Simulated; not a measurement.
# W2Fe2K4O12, PBE +U: a self-consistent calculation at fixed positions

Program: an electronic-structure code (development build), plane waves with its own PAW datasets. The cell is a known structure type with other elements put in, at an estimated volume. It was generated, and needn't be a real material.

## Input

Lengths are in Å, energies in eV and positions fractional. Keys for the starting density, mixing and convergence are left out.

```yaml
crystal:
  lattice:
    - [3.97008936, 3.97008936, 7.94017871]
    - [-3.97008936, 3.97008936, 0.0]
    - [3.97008936, 3.97008936, 0.0]
  atoms:
    - { symbol: W, position: [0.0, 0.0, 0.0], spin: 1.0 }
    - { symbol: W, position: [0.5, 0.5, 0.0], spin: 1.0 }
    - { symbol: Fe, position: [0.0, 0.5, 0.5], spin: 4.0 }
    - { symbol: Fe, position: [0.5, 0.0, 0.5], spin: 4.0 }
    - { symbol: K, position: [0.25, 0.0, 0.25] }
    - { symbol: K, position: [0.75, 0.5, 0.25] }
    - { symbol: K, position: [0.25, 0.5, 0.75] }
    - { symbol: K, position: [0.75, 0.0, 0.75] }
    - { symbol: O, position: [0.0, 0.77, 0.23] }
    - { symbol: O, position: [0.5, 0.27, 0.23] }
    - { symbol: O, position: [0.0, 0.23, 0.23] }
    - { symbol: O, position: [0.5, 0.73, 0.23] }
    - { symbol: O, position: [0.0, 0.23, 0.77] }
    - { symbol: O, position: [0.5, 0.73, 0.77] }
    - { symbol: O, position: [0.0, 0.77, 0.77] }
    - { symbol: O, position: [0.5, 0.27, 0.77] }
    - { symbol: O, position: [0.23, 0.0, 0.77] }
    - { symbol: O, position: [0.73, 0.5, 0.77] }
    - { symbol: O, position: [0.27, 0.5, 0.23] }
    - { symbol: O, position: [0.77, 0.0, 0.23] }
kpoints:
  mp_grid: { grid: [3, 3, 4], shift: [0.0, 0.5, 0.5] }
magnetization:
  spin_polarized: true
scf:
  occupations: { method: fermi_dirac }
hamiltonian:
  pseudopotentials: { kind: paw }
  xc: pbe
  hubbard:
    projectors: all-electron-ortho-atomic
    sites: [{ species: Fe, l: d, u_eff: 1.99 }]
basis:
  ecutwfc: 420
```

## Result

- Free energy: -42690.8070 eV per cell, -2134.5404 eV per atom (its zero depends on the PAW datasets)
- Energy extrapolated to zero smearing: -42690.6678 eV per cell
- Valence electrons: 168
- k-points at the start of the run: 12
- Spin: collinear
- Total spin moment of the cell: about 11.5 μB

Electrons near each atom are the smooth valence density's integral over a sphere (radii in Å: W 1.40, Fe 1.40, K 1.40, O 0.95). The spheres may overlap, only waves up to 11 Å⁻¹ are summed, and the values aren't ionic charges. The spin moments are the program's own, from other spheres that don't overlap.

| Atom | Electrons | Spin moment, μB |
|---|---|---|
| W 1 | 14.64 | 0.00 |
| W 2 | 14.64 | 0.00 |
| Fe 3 | 15.08 | 3.90 |
| Fe 4 | 15.08 | 3.90 |
| K 5 | 7.92 | 0.00 |
| K 6 | 7.92 | 0.00 |
| K 7 | 7.92 | 0.00 |
| K 8 | 7.92 | 0.00 |
| O 9 | 5.75 | 0.24 |
| O 10 | 5.75 | 0.24 |
| O 11 | 5.75 | 0.24 |
| O 12 | 5.75 | 0.24 |
| O 13 | 5.75 | 0.24 |
| O 14 | 5.75 | 0.24 |
| O 15 | 5.75 | 0.24 |
| O 16 | 5.75 | 0.24 |
| O 17 | 5.75 | 0.23 |
| O 18 | 5.75 | 0.23 |
| O 19 | 5.75 | 0.23 |
| O 20 | 5.75 | 0.23 |

Long-wave Fourier components of the smooth valence density, as its integral over the cell times exp(-iG·r), in electrons:

| h k l | d, Å | Re | Im |
|---|---|---|---|
| 0 0 1 | 4.584 | 1.60 | 0.00 |
| 1 1 0 | 4.584 | 1.60 | 0.00 |
| 1 -1 0 | 4.584 | 1.60 | 0.00 |
| 2 0 1 | 4.584 | 1.60 | 0.00 |
| 1 1 1 | 3.970 | 39.7 | 0.00 |
| 1 -1 1 | 3.970 | 39.7 | 0.00 |
| 2 0 0 | 3.970 | 39.7 | 0.00 |
| 0 2 0 | 2.807 | 37.5 | 0.00 |
| 2 0 2 | 2.807 | 37.5 | 0.00 |
| 1 1 -1 | 2.807 | 37.5 | 0.00 |
| 1 -1 -1 | 2.807 | 37.5 | 0.00 |
| 3 1 1 | 2.807 | 37.5 | 0.00 |
| 3 -1 1 | 2.807 | 37.5 | 0.00 |
| 0 2 -1 | 2.394 | -10.4 | 0.00 |

This state isn't known to be the ground state.
